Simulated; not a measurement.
# Cu4S6F2, r2SCAN: a self-consistent calculation at fixed positions

Program: an electronic-structure code (development build), plane waves with its own PAW datasets. The cell is a known structure type with other elements put in, at an estimated volume. It was generated, and needn't be a real material.

## Input

Lengths are in Å, energies in eV and positions fractional. Keys for the starting density, mixing and convergence are left out.

```yaml
crystal:
  lattice:
    - [6.378942, 0.0, 0.0]
    - [3.189471, -5.530878, 0.0]
    - [2.12161, 0.0, -6.02799]
  atoms:
    - { symbol: Cu, position: [0.243, 0.4874, 0.5016] }
    - { symbol: Cu, position: [0.7304, 0.5126, 0.0016] }
    - { symbol: Cu, position: [0.3872, 0.175, 0.0181] }
    - { symbol: Cu, position: [0.5622, 0.825, 0.5181] }
    - { symbol: S, position: [0.7767, 0.1556, 0.8877] }
    - { symbol: S, position: [0.9323, 0.8444, 0.3877] }
    - { symbol: S, position: [0.5968, 0.5242, 0.3821] }
    - { symbol: S, position: [0.121, 0.4758, 0.8821] }
    - { symbol: S, position: [0.4684, 0.819, 0.8815] }
    - { symbol: S, position: [0.2874, 0.181, 0.3815] }
    - { symbol: F, position: [0.0898, 0.8204, 0.0] }
    - { symbol: F, position: [0.9102, 0.1796, 0.5] }
kpoints:
  mp_grid: { grid: [4, 3, 3], shift: [0.0, 0.5, 0.0] }
magnetization:
  spin_polarized: false
scf:
  occupations: { method: fermi_dirac, width: 0.0207 }
  lower_state_search: "off"
hamiltonian:
  pseudopotentials: { kind: paw }
  xc: r2scan
basis:
  ecutwfc: 500
```

## Result

- Free energy: -33572.5248 eV per cell, -2797.7104 eV per atom (its zero depends on the PAW datasets)
- Energy extrapolated to zero smearing: -33572.5160 eV per cell
- Valence electrons: 126
- k-points at the start of the run: 19
- Spin: not polarised

Electrons near each atom are the smooth valence density's integral over a sphere (radii in Å: Cu 1.40, S 1.32, F 0.96). The spheres may overlap, only waves up to 11 Å⁻¹ are summed, and the values aren't ionic charges.

| Atom | Electrons |
|---|---|
| Cu 1 | 18.96 |
| Cu 2 | 18.96 |
| Cu 3 | 18.98 |
| Cu 4 | 18.98 |
| S 5 | 5.04 |
| S 6 | 5.04 |
| S 7 | 5.34 |
| S 8 | 5.34 |
| S 9 | 5.40 |
| S 10 | 5.40 |
| F 11 | 6.57 |
| F 12 | 6.57 |

Long-wave Fourier components of the smooth valence density, as its integral over the cell times exp(-iG·r), in electrons:

| h k l | d, Å | Re | Im |
|---|---|---|---|
| 0 1 0 | 5.531 | -13.4 | 0.00 |
| 1 0 0 | 5.286 | -20.4 | -4.25 |
| 1 1 0 | 5.286 | -20.4 | -4.25 |
| 1 0 1 | 4.714 | -1.73 | 9.76 |
| 1 1 1 | 4.714 | 1.73 | -9.76 |
| 0 1 1 | 4.075 | -3.10 | -15.7 |
| 0 1 -1 | 4.075 | 3.10 | -15.7 |
| 1 0 -1 | 3.500 | 1.69 | 8.97 |
| 1 1 -1 | 3.500 | -1.69 | -8.97 |
| 1 2 0 | 3.144 | 6.21 | 2.60 |
| 1 -1 0 | 3.144 | 6.21 | 2.60 |
| 1 0 2 | 3.025 | -16.9 | 1.27 |
| 1 1 2 | 3.025 | -16.9 | 1.27 |
| 0 0 2 | 3.014 | 69.8 | 8.09 |

This state isn't known to be the ground state.
